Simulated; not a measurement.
# K4HgP2, a composed functional: a self-consistent calculation at fixed positions

Program: an electronic-structure code (development build), plane waves with its own PAW datasets. The cell matches entry 7222949 of the Crystallography Open Database, at 1.009 times its volume per atom.

## Input

Lengths are in Å, energies in eV and positions fractional. Keys for the starting density, mixing and convergence are left out.

```yaml
crystal:
  lattice:
    - [2.844192, 4.926285, 0.0]
    - [-2.844192, 4.926285, 0.0]
    - [0.0, -3.284186, 9.019895]
  atoms:
    - { symbol: K, position: [0.3891, 0.3891, 0.1673] }
    - { symbol: K, position: [0.6109, 0.6109, 0.8327] }
    - { symbol: Hg, position: [0.0, 0.0, 0.0] }
    - { symbol: P, position: [0.0883, 0.0883, 0.2649] }
    - { symbol: P, position: [0.9117, 0.9117, 0.7351] }
    - { symbol: K, position: [0.208, 0.208, 0.624] }
    - { symbol: K, position: [0.792, 0.792, 0.376] }
kpoints:
  mp_grid: { grid: [2, 2, 1], shift: [0, 0, 0] }
magnetization:
  spin_polarized: false
scf:
  occupations: { method: fermi_dirac, width: 0.0109 }
hamiltonian:
  pseudopotentials: { kind: paw }
  xc: { exchange: pbe, correlation: pbe, exx: { coeff: 0.08 } }
basis:
  ecutwfc: 420
```

## Result

The hybrid ran on the mesh above. Its free energy and density were then corrected to a 4×4×2 mesh, by adding the change that a PBE run showed between the two meshes.

- Free energy: -21480.6591 eV per cell, -3068.6656 eV per atom (its zero depends on the PAW datasets)
- Valence electrons: 66
- k-points at the start of the run: 3
- Spin: not polarised

Electrons near each atom are the smooth valence density's integral over a sphere (radii in Å: K 1.40, Hg 1.40, P 1.39). The spheres may overlap, only waves up to 11 Å⁻¹ are summed, and the values aren't ionic charges.

| Atom | Electrons |
|---|---|
| K 1 | 7.83 |
| K 2 | 7.83 |
| Hg 3 | 18.75 |
| P 4 | 4.41 |
| P 5 | 4.41 |
| K 6 | 7.84 |
| K 7 | 7.84 |

Long-wave Fourier components of the smooth valence density, as its integral over the cell times exp(-iG·r), in electrons:

| h k l | d, Å | Re | Im |
|---|---|---|---|
| 0 0 1 | 9.020 | 14.4 | 0.00 |
| 1 1 -1 | 4.847 | 15.8 | 0.00 |
| 0 1 0 | 4.847 | 15.8 | 0.00 |
| 1 0 0 | 4.847 | 15.8 | 0.00 |
| 1 1 0 | 4.629 | 10.0 | 0.00 |
| 0 1 -1 | 4.629 | 10.0 | 0.00 |
| 1 0 -1 | 4.629 | 10.0 | 0.00 |
| 0 0 2 | 4.510 | 2.35 | 0.00 |
| 1 1 -2 | 3.982 | 5.90 | 0.00 |
| 0 1 1 | 3.982 | 5.90 | 0.00 |
| 1 0 1 | 3.982 | 5.90 | 0.00 |
| 1 1 1 | 3.643 | 31.9 | 0.00 |
| 0 1 -2 | 3.643 | 31.9 | 0.00 |
| 1 0 -2 | 3.643 | 31.9 | 0.00 |

This state isn't known to be the ground state.
